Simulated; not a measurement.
# Tm2Mg2, PBE: a self-consistent calculation at fixed positions

Program: an electronic-structure code (development build), plane waves with its own PAW datasets. The cell matches entry 1522292 of the Crystallography Open Database, at 0.999 times its volume per atom.

## Input

Lengths are in Å, energies in eV and positions fractional. Keys for the starting density, mixing and convergence are left out.

```yaml
crystal:
  lattice:
    - [3.70594007, 3.70594007, 0.0]
    - [3.70594007, -3.70594007, 0.0]
    - [0.0, 0.0, 3.70594007]
  atoms:
    - { symbol: Tm, position: [0.0, 0.5, 0.5], spin: 2.0 }
    - { symbol: Tm, position: [0.5, 0.0, 0.5], spin: -2.0 }
    - { symbol: Mg, position: [0.0, 0.0, 0.0], spin: 0.0 }
    - { symbol: Mg, position: [0.5, 0.5, 0.0], spin: 0.0 }
kpoints:
  mp_grid: { grid: [4, 4, 5], shift: [0.5, 0.5, 0.5] }
magnetization:
  spin_polarized: true
scf:
  occupations: { method: gaussian, width: 0.0409 }
hamiltonian:
  pseudopotentials: { kind: paw }
  xc: pbe
basis:
  ecutwfc: 420
```

## Result

- Free energy: -29670.9080 eV per cell, -7417.7270 eV per atom (its zero depends on the PAW datasets)
- Energy extrapolated to zero smearing: -29670.9024 eV per cell
- Valence electrons: 66
- k-points at the start of the run: 40 (the crystal's symmetry wasn't imposed)
- Spin: collinear
- Total spin moment of the cell: about 0.0 μB

Electrons near each atom are the smooth valence density's integral over a sphere (radii in Å: Tm 1.40, Mg 1.40). The spheres may overlap, only waves up to 11 Å⁻¹ are summed, and the values aren't ionic charges. The spin moments are the program's own, from other spheres that don't overlap.

| Atom | Electrons | Spin moment, μB |
|---|---|---|
| Tm 1 | 20.92 | 1.34 |
| Tm 2 | 20.92 | -1.34 |
| Mg 3 | 9.06 | 0.00 |
| Mg 4 | 9.06 | 0.00 |

Long-wave Fourier components of the smooth valence density, as its integral over the cell times exp(-iG·r), in electrons:

| h k l | d, Å | Re | Im |
|---|---|---|---|
| 0 0 1 | 3.706 | -19.4 | 0.00 |
| 1 1 0 | 3.706 | -19.4 | 0.00 |
| 1 -1 0 | 3.706 | -19.4 | 0.00 |
| 0 2 0 | 2.620 | 42.2 | 0.00 |
| 1 1 1 | 2.620 | 42.2 | 0.00 |
| 1 1 -1 | 2.620 | 42.2 | 0.00 |
| 1 -1 1 | 2.620 | 42.2 | 0.00 |
| 1 -1 -1 | 2.620 | 42.2 | 0.00 |
| 2 0 0 | 2.620 | 42.2 | 0.00 |
| 2 0 1 | 2.140 | -13.0 | 0.00 |
| 2 0 -1 | 2.140 | -13.0 | 0.00 |
| 0 2 1 | 2.140 | -13.0 | 0.00 |
| 0 2 -1 | 2.140 | -13.0 | 0.00 |
| 0 0 2 | 1.853 | 32.6 | 0.00 |

A later search on this cell and these settings reached a state 1.7 meV per atom lower, so the state above isn't the ground state. An open f shell has many self-consistent states, and a run often ends in a higher one.
